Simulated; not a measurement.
# Sr2MnO4, r2SCAN +U: a self-consistent calculation at fixed positions

Program: an electronic-structure code (development build), plane waves with its own PAW datasets. The cell is strained, with displaced atoms. It was generated, and needn't be a real material.

## Input

Lengths are in Å, energies in eV and positions fractional. Keys for the starting density, mixing and convergence are left out.

```yaml
crystal:
  lattice:
    - [-0.011565, 3.706404, 1.7e-05]
    - [3.714299, -0.011565, -0.033408]
    - [1.906486, 1.847391, -6.136136]
  atoms:
    - { symbol: Sr, position: [0.355978, 0.346267, 0.271623] }
    - { symbol: Sr, position: [0.638181, 0.67405, 0.692881] }
    - { symbol: Mn, position: [0.005126, 0.984613, 0.993772] }
    - { symbol: O, position: [0.462572, 0.994486, 0.014743] }
    - { symbol: O, position: [0.984609, 0.490143, 0.000754] }
    - { symbol: O, position: [0.151805, 0.150246, 0.679153] }
    - { symbol: O, position: [0.820817, 0.857514, 0.328693] }
kpoints:
  mp_grid: { grid: [5, 5, 3], shift: [0.0, 0.5, 0.0] }
magnetization:
  spin_polarized: true
scf:
  occupations: { method: fermi_dirac }
hamiltonian:
  pseudopotentials: { kind: paw }
  xc: r2scan
  hubbard:
    projectors: all-electron-ortho-atomic
    sites: [{ species: Mn, l: d, u: 5.1, j: 0.45 }]
basis:
  ecutwfc: 500
```

## Result

- Free energy: -13293.8863 eV per cell, -1899.1266 eV per atom (its zero depends on the PAW datasets)
- Energy extrapolated to zero smearing: -13293.8856 eV per cell
- Valence electrons: 59
- k-points at the start of the run: 38
- Spin: collinear
- Total spin moment of the cell: about 3.0 μB

Electrons near each atom are the smooth valence density's integral over a sphere (radii in Å: Sr 1.40, Mn 1.40, O 0.95). The spheres may overlap, only waves up to 11 Å⁻¹ are summed, and the values aren't ionic charges. The spin moments are the program's own, from other spheres that don't overlap.

| Atom | Electrons | Spin moment, μB |
|---|---|---|
| Sr 1 | 8.25 | 0.00 |
| Sr 2 | 8.23 | 0.00 |
| Mn 3 | 16.00 | 2.58 |
| O 4 | 5.89 | 0.01 |
| O 5 | 5.86 | -0.01 |
| O 6 | 5.71 | -0.05 |
| O 7 | 5.71 | -0.07 |

Eigenvalues of the Hubbard occupation matrices (spin up; spin down):

- Mn 3 3d: 0.46 0.56 0.99 0.99 1.00; 0.11 0.12 0.13 0.30 0.31

Long-wave Fourier components of the smooth valence density, as the integral over the cell of the density times exp(-iG·r), in electrons:

| h k l | d, Å | Re | Im |
|---|---|---|---|
| 0 0 1 | 6.119 | 15.6 | -0.37 |
| 0 1 1 | 3.572 | 7.39 | 0.33 |
| 1 0 1 | 3.547 | 9.84 | -0.72 |
| 1 0 0 | 3.547 | 9.12 | -0.75 |
| 0 1 0 | 3.536 | 11.3 | 1.17 |
| 0 0 2 | 3.059 | 5.54 | -1.65 |
| 0 1 2 | 2.771 | 7.97 | 2.61 |
| 1 0 2 | 2.743 | 8.46 | 2.12 |
| 1 0 -1 | 2.743 | 8.74 | -3.31 |
| 0 1 -1 | 2.722 | 8.85 | -0.58 |
| 1 -1 0 | 2.632 | 17.0 | -0.66 |
| 1 1 1 | 2.615 | 17.1 | 0.40 |
| 1 -1 -1 | 2.429 | -3.90 | -3.33 |
| 1 1 2 | 2.416 | -4.02 | 0.11 |

This state isn't known to be the ground state.
